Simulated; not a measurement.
# ReS2, PBE: a self-consistent calculation at fixed positions

Program: an electronic-structure code (development build), plane waves with its own PAW datasets. The cell is a known structure type with other elements put in, then strained and with its atoms displaced. It was generated, and needn't be a real material.

## Input

Lengths are in Å, energies in eV and positions fractional. Keys for the starting density, mixing and convergence are left out.

```yaml
crystal:
  lattice:
    - [1.749648, 3.033528, -0.004969]
    - [-1.710086, 3.010688, -0.060593]
    - [0.079102, -0.05383, 4.83781]
  atoms:
    - { symbol: Re, position: [0.00095, 0.042376, 0.002558] }
    - { symbol: S, position: [0.353845, 0.26909, 0.246507] }
    - { symbol: S, position: [0.633586, 0.644539, 0.724195] }
kpoints:
  mp_grid: { grid: [6, 6, 4], shift: [0.5, 0.0, 0.5] }
magnetization:
  spin_polarized: false
scf:
  occupations: { method: fermi_dirac }
  lower_state_search: "off"
hamiltonian:
  pseudopotentials: { kind: paw }
  xc: pbe
basis:
  ecutwfc: 420
```

## Result

- Free energy: -12671.7816 eV per cell, -4223.9272 eV per atom (its zero depends on the PAW datasets)
- Energy extrapolated to zero smearing: -12671.7326 eV per cell
- Valence electrons: 27
- k-points at the start of the run: 72
- Spin: not polarised

Electrons near each atom are the smooth valence density's integral over a sphere (radii in Å: Re 1.40, S 1.32). The spheres may overlap, only waves up to 11 Å⁻¹ are summed, and the values aren't ionic charges.

| Atom | Electrons |
|---|---|
| Re 1 | 14.11 |
| S 2 | 5.79 |
| S 3 | 5.55 |

Long-wave Fourier components of the smooth valence density, as its integral over the cell times exp(-iG·r), in electrons:

| h k l | d, Å | Re | Im |
|---|---|---|---|
| 0 0 1 | 4.835 | 11.0 | -0.24 |
| 1 1 0 | 3.021 | 5.61 | -3.06 |
| 1 0 0 | 3.019 | 4.92 | -0.19 |
| 0 1 0 | 2.984 | 6.02 | -2.75 |
| 1 1 -1 | 2.588 | 3.42 | -2.56 |
| 0 1 -1 | 2.585 | 10.3 | -1.11 |
| 1 0 1 | 2.581 | 4.07 | -0.56 |
| 1 0 -1 | 2.541 | 9.62 | -0.09 |
| 1 1 1 | 2.537 | 9.46 | -0.65 |
| 0 1 1 | 2.496 | 3.34 | -3.08 |
| 0 0 2 | 2.417 | 3.14 | -0.82 |
| 0 1 -2 | 1.915 | 4.50 | -0.86 |
| 1 1 -2 | 1.909 | 4.72 | -0.96 |
| 1 0 2 | 1.903 | 4.98 | 0.06 |

This state isn't known to be the ground state.
